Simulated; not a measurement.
# I6Cs2Te, a composed functional: a self-consistent calculation at fixed positions

Program: an electronic-structure code (development build), plane waves with its own PAW datasets. The cell is strained, with displaced atoms. It was generated, and needn't be a real material.

## Input

Lengths are in Å, energies in eV and positions fractional. Keys for the starting density, mixing and convergence are left out.

```yaml
crystal:
  lattice:
    - [0.047449, 5.81059, 5.840608]
    - [5.817547, 0.082858, 5.805199]
    - [5.823855, 5.781488, 0.07655]
  atoms:
    - { symbol: I, position: [0.764456, 0.233136, 0.240369] }
    - { symbol: I, position: [0.266348, 0.753132, 0.235527] }
    - { symbol: I, position: [0.246949, 0.746358, 0.746797] }
    - { symbol: I, position: [0.770086, 0.247893, 0.745096] }
    - { symbol: I, position: [0.206127, 0.257394, 0.768398] }
    - { symbol: I, position: [0.765514, 0.751783, 0.260597] }
    - { symbol: Cs, position: [0.240393, 0.235864, 0.268202] }
    - { symbol: Cs, position: [0.76168, 0.758111, 0.740909] }
    - { symbol: Te, position: [0.015935, 0.992843, 0.977788] }
kpoints:
  mp_grid: { grid: [3, 3, 3], shift: [0.0, 0.0, 0.0] }
magnetization:
  spin_polarized: false
scf:
  occupations: { method: fermi_dirac }
  lower_state_search: "off"
hamiltonian:
  pseudopotentials: { kind: paw }
  xc: { exchange: { rpw86: 0.57, b88: 0.43 }, correlation: lyp }
basis:
  ecutwfc: 420
```

## Result

- Free energy: -63724.5564 eV per cell, -7080.5063 eV per atom (its zero depends on the PAW datasets)
- Energy extrapolated to zero smearing: -63724.5563 eV per cell
- Valence electrons: 136
- k-points at the start of the run: 14
- Spin: not polarised

Electrons near each atom are the smooth valence density's integral over a sphere (radii in Å: I 1.40, Cs 1.40, Te 1.40). The spheres may overlap, only waves up to 11 Å⁻¹ are summed, and the values aren't ionic charges.

| Atom | Electrons |
|---|---|
| I 1 | 15.11 |
| I 2 | 15.11 |
| I 3 | 15.13 |
| I 4 | 15.13 |
| I 5 | 15.17 |
| I 6 | 15.13 |
| Cs 7 | 6.66 |
| Cs 8 | 6.66 |
| Te 9 | 14.08 |

Long-wave Fourier components of the smooth valence density, as the integral over the cell of the density times exp(-iG·r), in electrons:

| h k l | d, Å | Re | Im |
|---|---|---|---|
| 1 1 1 | 6.752 | 18.5 | 0.96 |
| 1 0 0 | 6.679 | 22.3 | -0.92 |
| 0 0 1 | 6.634 | 14.8 | 1.79 |
| 0 1 0 | 6.624 | 16.0 | 0.77 |
| 0 1 1 | 5.797 | 29.3 | -2.25 |
| 1 1 0 | 5.784 | 29.9 | -5.19 |
| 1 0 1 | 5.754 | 29.2 | 2.59 |
| 2 1 1 | 4.119 | -2.60 | 3.36 |
| 1 2 1 | 4.109 | -4.05 | -1.85 |
| 1 1 2 | 4.103 | -4.80 | -3.76 |
| 1 0 -1 | 4.080 | -4.07 | -9.38 |
| 1 -1 0 | 4.065 | -4.74 | 6.26 |
| 0 1 -1 | 4.040 | -4.46 | 0.01 |
| 2 2 1 | 3.515 | 5.17 | -0.01 |

This state isn't known to be the ground state.
